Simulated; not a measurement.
# Yb2C2N6H6, a composed functional: a self-consistent calculation at fixed positions

Program: an electronic-structure code (development build), plane waves with its own PAW datasets. The cell is strained, with displaced atoms. It was generated, and needn't be a real material.

## Input

Lengths are in Å, energies in eV and positions fractional. Keys for the starting density, mixing and convergence are left out.

```yaml
crystal:
  lattice:
    - [2.718483, 4.63733, 0.041172]
    - [-2.60152, 4.569795, -0.02245]
    - [0.080687, 0.013709, 6.751433]
  atoms:
    - { symbol: Yb, position: [0.983026, 0.016691, 0.008195] }
    - { symbol: Yb, position: [0.988505, 0.013046, 0.511632] }
    - { symbol: C, position: [0.343414, 0.311639, 0.263873] }
    - { symbol: C, position: [0.673167, 0.668603, 0.744352] }
    - { symbol: "N", position: [0.306404, 0.083414, 0.245425] }
    - { symbol: "N", position: [0.907452, 0.388835, 0.752111] }
    - { symbol: "N", position: [0.620322, 0.313067, 0.231653] }
    - { symbol: "N", position: [0.665308, 0.929396, 0.74393] }
    - { symbol: "N", position: [0.064694, 0.608819, 0.241922] }
    - { symbol: "N", position: [0.419719, 0.676361, 0.748985] }
    - { symbol: H, position: [0.521592, 0.88714, 0.264891] }
    - { symbol: H, position: [0.045946, 0.509092, 0.746988] }
    - { symbol: H, position: [0.578506, 0.511654, 0.238112] }
    - { symbol: H, position: [0.484617, 0.056721, 0.728403] }
    - { symbol: H, position: [0.894702, 0.584667, 0.24712] }
    - { symbol: H, position: [0.441981, 0.431484, 0.779836] }
kpoints:
  mp_grid: { grid: [4, 4, 3], shift: [0.0, 0.5, 0.5] }
magnetization:
  spin_polarized: false
scf:
  occupations: { method: methfessel_paxton, width: 0.1493 }
  lower_state_search: standard
hamiltonian:
  pseudopotentials: { kind: paw }
  xc: { exchange: r2scan, correlation: pbe }
basis:
  ecutwfc: 500
```

## Result

- Free energy: -30521.1076 eV per cell, -1907.5692 eV per atom (its zero depends on the PAW datasets)
- Energy extrapolated to zero smearing: -30521.1382 eV per cell
- Valence electrons: 92
- k-points at the start of the run: 24
- Spin: not polarised

Electrons near each atom are the smooth valence density's integral over a sphere (radii in Å: Yb 1.40, C 1.06, N 1.02, H 0.66). The spheres may overlap, only waves up to 11 Å⁻¹ are summed, and the values aren't ionic charges.

| Atom | Electrons |
|---|---|
| Yb 1 | 22.09 |
| Yb 2 | 22.05 |
| C 3 | 4.61 |
| C 4 | 5.22 |
| N 5 | 5.39 |
| N 6 | 5.27 |
| N 7 | 5.32 |
| N 8 | 5.61 |
| N 9 | 5.21 |
| N 10 | 5.24 |
| H 11 | 0.83 |
| H 12 | 0.74 |
| H 13 | 1.11 |
| H 14 | 1.31 |
| H 15 | 1.05 |
| H 16 | 0.67 |

Long-wave Fourier components of the smooth valence density, as its integral over the cell times exp(-iG·r), in electrons:

| h k l | d, Å | Re | Im |
|---|---|---|---|
| 0 0 1 | 6.750 | 0.43 | 0.52 |
| 1 0 0 | 4.656 | 32.3 | 5.31 |
| 1 1 0 | 4.602 | 32.4 | -1.35 |
| 0 1 0 | 4.555 | 32.9 | -3.95 |
| 1 0 1 | 3.874 | -9.60 | -0.19 |
| 1 1 1 | 3.809 | 10.1 | 0.69 |
| 0 1 -1 | 3.809 | 8.76 | -1.03 |
| 1 1 -1 | 3.796 | -8.47 | -0.01 |
| 1 0 -1 | 3.792 | 9.58 | 1.72 |
| 0 1 1 | 3.743 | -9.81 | -0.65 |
| 0 0 2 | 3.375 | 4.16 | -5.81 |
| 1 0 2 | 2.763 | 37.3 | -2.07 |
| 0 1 -2 | 2.736 | 35.5 | 1.08 |
| 1 1 2 | 2.726 | 36.3 | -3.17 |

This state isn't known to be the ground state.
